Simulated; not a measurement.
# NaBeHg3, PBE0 with spin-orbit coupling: a self-consistent calculation at fixed positions

Program: an electronic-structure code (development build), plane waves with its own PAW datasets. The cell is a known structure type with other elements put in, then strained and with its atoms displaced. It was generated, and needn't be a real material.

## Input

Lengths are in Å, energies in eV and positions fractional. Keys for the starting density, mixing and convergence are left out.

```yaml
crystal:
  lattice:
    - [4.187578, 0.002237, 0.004016]
    - [0.002237, 4.427917, 0.006977]
    - [0.004016, 0.006977, 4.412693]
  atoms:
    - { symbol: Na, position: [0.510819, 0.517132, 0.492917] }
    - { symbol: Be, position: [0.993011, 0.998435, 0.998069] }
    - { symbol: Hg, position: [0.047023, 0.057564, 0.511738] }
    - { symbol: Hg, position: [0.524203, 0.033358, 0.957043] }
    - { symbol: Hg, position: [0.011646, 0.454837, 0.985779] }
kpoints:
  mp_grid: { grid: [3, 2, 2], shift: [0, 0, 0] }
magnetization:
  noncollinear: true
  spin_orbit: true
scf:
  occupations: { method: fermi_dirac }
hamiltonian:
  pseudopotentials: { kind: paw_fr }
  xc: pbe0
basis:
  ecutwfc: 420
```

## Result

The hybrid ran on the mesh above. Its free energy and density were then corrected to a 4×4×4 mesh, by adding the change that a PBE run showed between the two meshes.

- Free energy: -43064.0111 eV per cell, -8612.8022 eV per atom (its zero depends on the PAW datasets)
- Valence electrons: 71
- k-points at the start of the run: 8
- Spin: spinor wavefunctions, with every site's spin moment under 0.01 μB

Electrons near each atom are the smooth valence density's integral over a sphere (radii in Å: Na 1.40, Be 1.31, Hg 1.40). The spheres may overlap, only waves up to 11 Å⁻¹ are summed, and the values aren't ionic charges.

| Atom | Electrons |
|---|---|
| Na 1 | 8.44 |
| Be 2 | 3.82 |
| Hg 3 | 18.90 |
| Hg 4 | 19.02 |
| Hg 5 | 18.94 |

Long-wave Fourier components of the smooth valence density, as its integral over the cell times exp(-iG·r), in electrons:

| h k l | d, Å | Re | Im |
|---|---|---|---|
| 0 1 0 | 4.428 | 8.87 | -12.5 |
| 0 0 1 | 4.413 | 8.90 | 6.47 |
| 1 0 0 | 4.188 | 8.64 | -2.72 |
| 0 1 1 | 3.131 | -3.38 | 1.11 |
| 0 1 -1 | 3.121 | -6.17 | -5.79 |
| 1 1 0 | 3.044 | -6.91 | -6.99 |
| 1 -1 0 | 3.041 | -4.50 | 4.84 |
| 1 0 1 | 3.040 | -4.30 | 3.19 |
| 1 0 -1 | 3.035 | -4.00 | 5.19 |
| 1 1 1 | 2.510 | -33.9 | 5.69 |
| 1 -1 -1 | 2.505 | -35.7 | 5.34 |
| 1 -1 1 | 2.503 | -36.1 | -0.95 |
| 1 1 -1 | 2.502 | -33.0 | 12.0 |
| 0 2 0 | 2.214 | 28.2 | -6.06 |

This state isn't known to be the ground state.
